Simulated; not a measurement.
# Cd4Nd2, revPBE: a self-consistent calculation at fixed positions

Program: an electronic-structure code (development build), plane waves with its own PAW datasets. The cell is a known structure type with other elements put in, then strained and with its atoms displaced. It was generated, and needn't be a real material.

## Input

Lengths are in Å, energies in eV and positions fractional. Keys for the starting density, mixing and convergence are left out.

```yaml
crystal:
  lattice:
    - [-2.674464, 3.964151, 4.078258]
    - [5.256353, -0.078098, 0.020249]
    - [2.54861, 3.924411, -4.115869]
  atoms:
    - { symbol: Cd, position: [0.223854, 0.177215, 0.897861] }
    - { symbol: Cd, position: [0.589036, 0.145375, 0.305928] }
    - { symbol: Cd, position: [0.793421, 0.846996, 0.098873] }
    - { symbol: Cd, position: [0.38496, 0.843852, 0.696637] }
    - { symbol: Nd, position: [0.787499, 0.535686, 0.701454] }
    - { symbol: Nd, position: [0.207156, 0.455863, 0.304392] }
kpoints:
  mp_grid: { grid: [3, 4, 3], shift: [0.5, 0.0, 0.0] }
magnetization:
  spin_polarized: false
scf:
  occupations: { method: methfessel_paxton, width: 0.2056 }
  lower_state_search: "off"
hamiltonian:
  pseudopotentials: { kind: paw }
  xc: revpbe
basis:
  ecutwfc: 420
```

## Result

- Free energy: -47714.9552 eV per cell, -7952.4925 eV per atom (its zero depends on the PAW datasets)
- Energy extrapolated to zero smearing: -47714.9336 eV per cell
- Valence electrons: 108
- k-points at the start of the run: 19
- Spin: not polarised

Electrons near each atom are the smooth valence density's integral over a sphere (radii in Å: Cd 1.40, Nd 1.40). The spheres may overlap, only waves up to 11 Å⁻¹ are summed, and the values aren't ionic charges.

| Atom | Electrons |
|---|---|
| Cd 1 | 18.78 |
| Cd 2 | 18.82 |
| Cd 3 | 18.75 |
| Cd 4 | 18.83 |
| Nd 5 | 11.44 |
| Nd 6 | 11.44 |

Long-wave Fourier components of the smooth valence density, as its integral over the cell times exp(-iG·r), in electrons:

| h k l | d, Å | Re | Im |
|---|---|---|---|
| 0 0 1 | 5.715 | 9.74 | 0.52 |
| 1 0 0 | 5.662 | -15.2 | -2.64 |
| 0 1 0 | 4.442 | 17.6 | -1.12 |
| 1 -1 0 | 4.436 | -0.08 | -0.82 |
| 1 -1 -1 | 4.411 | 21.2 | 1.18 |
| 0 1 1 | 4.312 | -0.06 | -2.77 |
| 1 0 -1 | 4.107 | -7.12 | 0.52 |
| 1 0 1 | 3.943 | 32.4 | 0.92 |
| 0 1 -1 | 3.031 | 19.8 | 1.20 |
| 2 -1 -1 | 2.996 | -25.1 | 0.57 |
| 1 -1 1 | 2.995 | 38.9 | 0.52 |
| 1 1 0 | 2.976 | -25.1 | 2.33 |
| 1 -1 -2 | 2.972 | 22.1 | 1.15 |
| 2 -1 0 | 2.970 | 34.9 | 3.44 |

This state isn't known to be the ground state.
